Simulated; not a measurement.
# Rh2K2O4, LDA: a self-consistent calculation at fixed positions

Program: an electronic-structure code (development build), plane waves with its own PAW datasets. The cell is a known structure type with other elements put in, at an estimated volume. It was generated, and needn't be a real material.

## Input

Lengths are in Å, energies in eV and positions fractional. Keys for the starting density, mixing and convergence are left out.

```yaml
crystal:
  lattice:
    - [4.346635, 0.0, 0.0]
    - [2.173318, -5.811576, 0.0]
    - [0.0, 0.0, -5.38188]
  atoms:
    - { symbol: Rh, position: [0.0059, 0.9882, 0.75] }
    - { symbol: Rh, position: [0.9941, 0.0118, 0.25] }
    - { symbol: K, position: [0.3005, 0.399, 0.75] }
    - { symbol: K, position: [0.6995, 0.601, 0.25] }
    - { symbol: O, position: [0.1049, 0.7902, 0.0] }
    - { symbol: O, position: [0.8951, 0.2098, 0.5] }
    - { symbol: O, position: [0.8951, 0.2098, 0.0] }
    - { symbol: O, position: [0.1049, 0.7902, 0.5] }
kpoints:
  mp_grid: { grid: [5, 3, 4], shift: [0.0, 0.5, 0.0] }
magnetization:
  spin_polarized: false
scf:
  occupations: { method: fermi_dirac }
  lower_state_search: "off"
hamiltonian:
  pseudopotentials: { kind: paw }
  xc: lda
basis:
  ecutwfc: 420
```

## Result

- Free energy: -17766.9509 eV per cell, -2220.8689 eV per atom (its zero depends on the PAW datasets)
- Energy extrapolated to zero smearing: -17766.8218 eV per cell
- Valence electrons: 76
- k-points at the start of the run: 24
- Spin: not polarised

Electrons near each atom are the smooth valence density's integral over a sphere (radii in Å: Rh 1.40, K 1.40, O 0.95). The spheres may overlap, only waves up to 11 Å⁻¹ are summed, and the values aren't ionic charges.

| Atom | Electrons |
|---|---|
| Rh 1 | 17.83 |
| Rh 2 | 17.83 |
| K 3 | 7.88 |
| K 4 | 7.88 |
| O 5 | 5.82 |
| O 6 | 5.82 |
| O 7 | 5.82 |
| O 8 | 5.82 |

Long-wave Fourier components of the smooth valence density, as the integral over the cell of the density times exp(-iG·r), in electrons:

| h k l | d, Å | Re | Im |
|---|---|---|---|
| 0 1 0 | 5.812 | 23.1 | 0.00 |
| 1 0 0 | 4.071 | 37.9 | 0.00 |
| 1 1 0 | 4.071 | 37.9 | 0.00 |
| 0 1 1 | 3.949 | 5.51 | 0.00 |
| 0 1 -1 | 3.949 | -5.51 | 0.00 |
| 1 0 1 | 3.247 | 11.1 | 0.00 |
| 1 0 -1 | 3.247 | -11.1 | 0.00 |
| 1 1 1 | 3.247 | -11.1 | 0.00 |
| 1 1 -1 | 3.247 | 11.1 | 0.00 |
| 0 2 0 | 2.906 | 8.06 | 0.00 |
| 1 2 0 | 2.892 | 21.1 | 0.00 |
| 1 -1 0 | 2.892 | 21.1 | 0.00 |
| 0 0 2 | 2.691 | -11.9 | 0.00 |
| 0 2 1 | 2.557 | -10.9 | 0.00 |

This state isn't known to be the ground state.
